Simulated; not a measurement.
# Ir2B4, HSE06: a self-consistent calculation at fixed positions

Program: an electronic-structure code (development build), plane waves with its own PAW datasets. The cell is a known structure type with other elements put in, then strained and with its atoms displaced. It was generated, and needn't be a real material.

## Input

Lengths are in Å, energies in eV and positions fractional. Keys for the starting density, mixing and convergence are left out.

```yaml
crystal:
  lattice:
    - [4.767513, -0.057484, 0.081481]
    - [-0.035247, 2.933874, 0.01424]
    - [0.071253, 0.020309, 4.053298]
  atoms:
    - { symbol: Ir, position: [0.253367, 0.234539, 0.169185], spin: 1.0 }
    - { symbol: Ir, position: [0.727776, 0.827823, 0.821894], spin: -1.0 }
    - { symbol: B, position: [0.083248, 0.329906, 0.603625] }
    - { symbol: B, position: [0.423067, 0.312691, 0.597948] }
    - { symbol: B, position: [0.580869, 0.771997, 0.365577] }
    - { symbol: B, position: [0.948549, 0.795894, 0.390175] }
kpoints:
  mp_grid: { grid: [2, 4, 3], shift: [0, 0, 0] }
magnetization:
  spin_polarized: true
scf:
  occupations: { method: fermi_dirac }
hamiltonian:
  pseudopotentials: { kind: paw }
  xc: hse06
basis:
  ecutwfc: 420
```

## Result

The hybrid ran on the mesh above. Its free energy and density were then corrected to a 4×6×5 mesh, by adding the change that a PBE run showed between the two meshes.

- Free energy: -24497.1041 eV per cell, -4082.8507 eV per atom (its zero depends on the PAW datasets)
- Valence electrons: 46
- k-points at the start of the run: 14
- Spin: collinear
- Total spin moment of the cell: about 0.2 μB

Electrons near each atom are the smooth valence density's integral over a sphere (radii in Å: Ir 1.40, B 1.15). The spheres may overlap, only waves up to 11 Å⁻¹ are summed, and the values aren't ionic charges. The spin moments are the program's own, from other spheres that don't overlap.

| Atom | Electrons | Spin moment, μB |
|---|---|---|
| Ir 1 | 16.64 | 0.15 |
| Ir 2 | 16.46 | -0.07 |
| B 3 | 3.62 | 0.00 |
| B 4 | 3.64 | 0.00 |
| B 5 | 3.45 | 0.00 |
| B 6 | 3.54 | 0.01 |

Long-wave Fourier components of the smooth valence density, as its integral over the cell times exp(-iG·r), in electrons:

| h k l | d, Å | Re | Im |
|---|---|---|---|
| 1 0 0 | 4.764 | -2.03 | -0.49 |
| 0 0 1 | 4.051 | 5.52 | -0.07 |
| 1 0 1 | 3.141 | -17.6 | -1.26 |
| 1 0 -1 | 3.035 | 15.2 | 0.80 |
| 0 1 0 | 2.933 | 4.90 | -0.91 |
| 1 -1 0 | 2.525 | 16.5 | 4.32 |
| 1 1 0 | 2.471 | -16.9 | 2.79 |
| 0 1 1 | 2.388 | -8.27 | 1.17 |
| 2 0 0 | 2.382 | -12.8 | -2.03 |
| 0 1 -1 | 2.364 | 12.7 | -2.47 |
| 1 -1 1 | 2.152 | 0.15 | 0.03 |
| 1 1 1 | 2.135 | -7.29 | 0.33 |
| 1 -1 -1 | 2.134 | 8.32 | 2.07 |
| 2 0 1 | 2.086 | -4.87 | -0.67 |

This state isn't known to be the ground state.
